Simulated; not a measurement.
# GdBr6LiRb2, PBE +U: a self-consistent calculation at fixed positions

Program: an electronic-structure code (development build), plane waves with its own PAW datasets. The cell is a known structure type with other elements put in, at an estimated volume. It was generated, and needn't be a real material.

## Input

Lengths are in Å, energies in eV and positions fractional. Keys for the starting density, mixing and convergence are left out.

```yaml
crystal:
  lattice:
    - [0.0, 7.6451559, 0.0]
    - [7.6451559, 0.0, 0.0]
    - [3.82257795, 3.82257795, -5.4774225]
  atoms:
    - { symbol: Gd, position: [0.0, 0.0, 0.0] }
    - { symbol: Br, position: [0.2501, 0.2501, 0.4998] }
    - { symbol: Br, position: [0.7499, 0.7499, 0.5002] }
    - { symbol: Li, position: [0.5, 0.5, 0.0] }
    - { symbol: Br, position: [0.2507, 0.2507, 0.0] }
    - { symbol: Br, position: [0.2507, 0.7493, 0.0] }
    - { symbol: Br, position: [0.7493, 0.7493, 0.0] }
    - { symbol: Br, position: [0.7493, 0.2507, 0.0] }
    - { symbol: Rb, position: [0.75, 0.25, 0.5] }
    - { symbol: Rb, position: [0.25, 0.75, 0.5] }
kpoints:
  mp_grid: { grid: [3, 3, 4], shift: [0.5, 0.5, 0.0] }
magnetization:
  spin_polarized: true
scf:
  occupations: { method: fermi_dirac }
hamiltonian:
  pseudopotentials: { kind: paw }
  xc: pbe
  hubbard:
    projectors: all-electron-ortho-atomic
    sites: [{ species: Gd, l: f, u_eff: 3.48 }]
basis:
  ecutwfc: 420
```

## Result

- Free energy: -32788.2686 eV per cell, -3278.8269 eV per atom (its zero depends on the PAW datasets)
- Energy extrapolated to zero smearing: -32788.2686 eV per cell
- Valence electrons: 81
- k-points at the start of the run: 14
- Spin: collinear
- Total spin moment of the cell: about 7.0 μB

Electrons near each atom are the smooth valence density's integral over a sphere (radii in Å: Gd 1.40, Br 1.40, Li 1.40, Rb 1.40). The spheres may overlap, only waves up to 11 Å⁻¹ are summed, and the values aren't ionic charges. The spin moments are the program's own, from other spheres that don't overlap.

| Atom | Electrons | Spin moment, μB |
|---|---|---|
| Gd 1 | 15.77 | 6.94 |
| Br 2 | 6.14 | -0.01 |
| Br 3 | 6.14 | -0.01 |
| Li 4 | 2.56 | 0.00 |
| Br 5 | 6.15 | -0.01 |
| Br 6 | 6.15 | -0.01 |
| Br 7 | 6.15 | -0.01 |
| Br 8 | 6.15 | -0.01 |
| Rb 9 | 7.42 | 0.00 |
| Rb 10 | 7.42 | 0.00 |

Eigenvalues of the Hubbard occupation matrices (spin up; spin down):

- Gd 1 4f: 1.00 1.00 1.00 1.00 1.00 1.00 1.00; 0.00 0.01 0.01 0.01 0.02 0.02 0.02

Long-wave Fourier components of the smooth valence density, as its integral over the cell times exp(-iG·r), in electrons:

| h k l | d, Å | Re | Im |
|---|---|---|---|
| 0 1 0 | 6.269 | 12.7 | 0.00 |
| 0 1 1 | 6.269 | 12.7 | 0.00 |
| 1 0 0 | 6.269 | 12.7 | 0.00 |
| 1 0 1 | 6.269 | 12.7 | 0.00 |
| 0 0 1 | 5.477 | 14.4 | 0.00 |
| 1 1 1 | 5.406 | 14.3 | 0.00 |
| 1 -1 0 | 5.406 | 14.3 | 0.00 |
| 1 1 0 | 3.848 | 16.8 | 0.00 |
| 1 1 2 | 3.848 | 16.8 | 0.00 |
| 1 -1 1 | 3.848 | 16.8 | 0.00 |
| 1 -1 -1 | 3.848 | 16.8 | 0.00 |
| 0 2 1 | 3.823 | 16.7 | 0.00 |
| 2 0 1 | 3.823 | 16.7 | 0.00 |
| 0 1 2 | 3.295 | 9.24 | 0.00 |

This state isn't known to be the ground state.
